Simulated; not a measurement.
# Sm2S2, r2SCAN: a self-consistent calculation at fixed positions

Program: an electronic-structure code (development build), plane waves with its own PAW datasets. The cell is a known structure type with other elements put in, at an estimated volume. It was generated, and needn't be a real material.

## Input

Lengths are in Å, energies in eV and positions fractional. Keys for the starting density, mixing and convergence are left out.

```yaml
crystal:
  lattice:
    - [5.95296629, 2.97648315, 2.97648315]
    - [2.97648315, 5.95296629, 2.97648315]
    - [2.97648315, 2.97648315, 5.95296629]
  atoms:
    - { symbol: Sm, position: [0.0, 0.0, 0.0], spin: 6.0 }
    - { symbol: Sm, position: [0.5, 0.5, 0.5], spin: 6.0 }
    - { symbol: S, position: [0.25, 0.25, 0.25] }
    - { symbol: S, position: [0.75, 0.75, 0.75] }
kpoints:
  mp_grid: { grid: [5, 5, 5], shift: [0.5, 0.5, 0.5] }
magnetization:
  spin_polarized: true
scf:
  occupations: { method: fermi_dirac }
hamiltonian:
  pseudopotentials: { kind: paw }
  xc: r2scan
basis:
  ecutwfc: 500
```

## Result

- Free energy: -18337.9244 eV per cell, -4584.4811 eV per atom (its zero depends on the PAW datasets)
- Energy extrapolated to zero smearing: -18337.8602 eV per cell
- Valence electrons: 44
- k-points at the start of the run: 19
- Spin: collinear
- Total spin moment of the cell: about 11.8 μB

Electrons near each atom are the smooth valence density's integral over a sphere (radii in Å: Sm 1.40, S 1.32). The spheres may overlap, only waves up to 11 Å⁻¹ are summed, and the values aren't ionic charges. The spin moments are the program's own, from other spheres that don't overlap.

| Atom | Electrons | Spin moment, μB |
|---|---|---|
| Sm 1 | 13.72 | 5.70 |
| Sm 2 | 13.72 | 5.70 |
| S 3 | 5.40 | -0.06 |
| S 4 | 5.40 | -0.06 |

Long-wave Fourier components of the smooth valence density, as its integral over the cell times exp(-iG·r), in electrons:

| h k l | d, Å | Re | Im |
|---|---|---|---|
| 2 2 2 | 3.437 | 13.1 | 0.00 |
| 1 0 1 | 3.437 | 13.1 | 0.00 |
| 0 1 1 | 3.437 | 13.1 | 0.00 |
| 1 1 0 | 3.437 | 13.1 | 0.00 |
| 1 2 1 | 2.977 | 22.8 | 0.00 |
| 2 1 1 | 2.977 | 22.8 | 0.00 |
| 1 1 2 | 2.977 | 22.8 | 0.00 |
| 3 3 2 | 2.105 | 13.3 | 0.00 |
| 2 3 3 | 2.105 | 13.3 | 0.00 |
| 3 2 3 | 2.105 | 13.3 | 0.00 |
| 1 -1 0 | 2.105 | 13.3 | 0.00 |
| 0 1 -1 | 2.105 | 13.3 | 0.00 |
| 1 0 -1 | 2.105 | 13.3 | 0.00 |
| 3 4 3 | 1.795 | 7.84 | 0.00 |

This state isn't known to be the ground state. An open f shell has many self-consistent states, and a run often ends in a higher one.
